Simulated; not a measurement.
# Na4H2, PBE with spin-orbit coupling: a self-consistent calculation at fixed positions

Program: an electronic-structure code (development build), plane waves with its own PAW datasets. The cell is a known structure type with other elements put in, at an estimated volume, with no exact symmetry. It was generated, and needn't be a real material.

## Input

Lengths are in Å, energies in eV and positions fractional. Keys for the starting density, mixing and convergence are left out.

```yaml
crystal:
  lattice:
    - [3.97736743, -0.01784983, -0.02279458]
    - [-0.01781873, 3.90664526, 0.02694379]
    - [1.55531492, 0.03771608, 6.51823523]
  atoms:
    - { symbol: Na, position: [0.922907, 0.26377, 0.230189] }
    - { symbol: Na, position: [0.086695, 0.788996, 0.766994] }
    - { symbol: Na, position: [0.534964, 0.259275, 0.803202] }
    - { symbol: Na, position: [0.479104, 0.764208, 0.164856] }
    - { symbol: H, position: [0.649312, 0.235908, 0.394158] }
    - { symbol: H, position: [0.380819, 0.750688, 0.607995] }
kpoints:
  mp_grid: { grid: [5, 5, 3], shift: [0.0, 0.0, 0.5] }
magnetization:
  noncollinear: true
  spin_orbit: true
scf:
  occupations: { method: fermi_dirac }
hamiltonian:
  pseudopotentials: { kind: paw_fr }
  xc: pbe
basis:
  ecutwfc: 420
```

## Result

- Free energy: -5971.7218 eV per cell, -995.2870 eV per atom (its zero depends on the PAW datasets)
- Energy extrapolated to zero smearing: -5971.6923 eV per cell
- Valence electrons: 38
- k-points at the start of the run: 38
- Spin: spinor wavefunctions, with every site's spin moment under 0.01 μB

Electrons near each atom are the smooth valence density's integral over a sphere (radii in Å: Na 1.40, H 0.66). The spheres may overlap, only waves up to 11 Å⁻¹ are summed, and the values aren't ionic charges.

| Atom | Electrons |
|---|---|
| Na 1 | 8.80 |
| Na 2 | 8.77 |
| Na 3 | 8.36 |
| Na 4 | 8.35 |
| H 5 | 0.68 |
| H 6 | 0.67 |

Long-wave Fourier components of the smooth valence density, as its integral over the cell times exp(-iG·r), in electrons:

| h k l | d, Å | Re | Im |
|---|---|---|---|
| 0 0 1 | 6.527 | 7.19 | 0.73 |
| 0 1 0 | 3.906 | 1.44 | -0.21 |
| 1 0 0 | 3.874 | -3.06 | 0.38 |
| 1 0 1 | 3.722 | 2.18 | -0.84 |
| 0 1 1 | 3.372 | -1.99 | 2.39 |
| 0 1 -1 | 3.332 | 2.45 | -0.18 |
| 0 0 2 | 3.263 | -21.3 | -1.99 |
| 1 0 -1 | 3.042 | -8.33 | 0.69 |
| 1 0 2 | 2.832 | -4.39 | 1.29 |
| 1 -1 0 | 2.767 | -8.93 | -0.63 |
| 1 1 0 | 2.734 | 10.1 | -1.66 |
| 1 -1 1 | 2.700 | 21.1 | 2.83 |
| 1 1 1 | 2.690 | -20.0 | 1.98 |
| 0 1 2 | 2.521 | 6.81 | 1.76 |

This state isn't known to be the ground state.
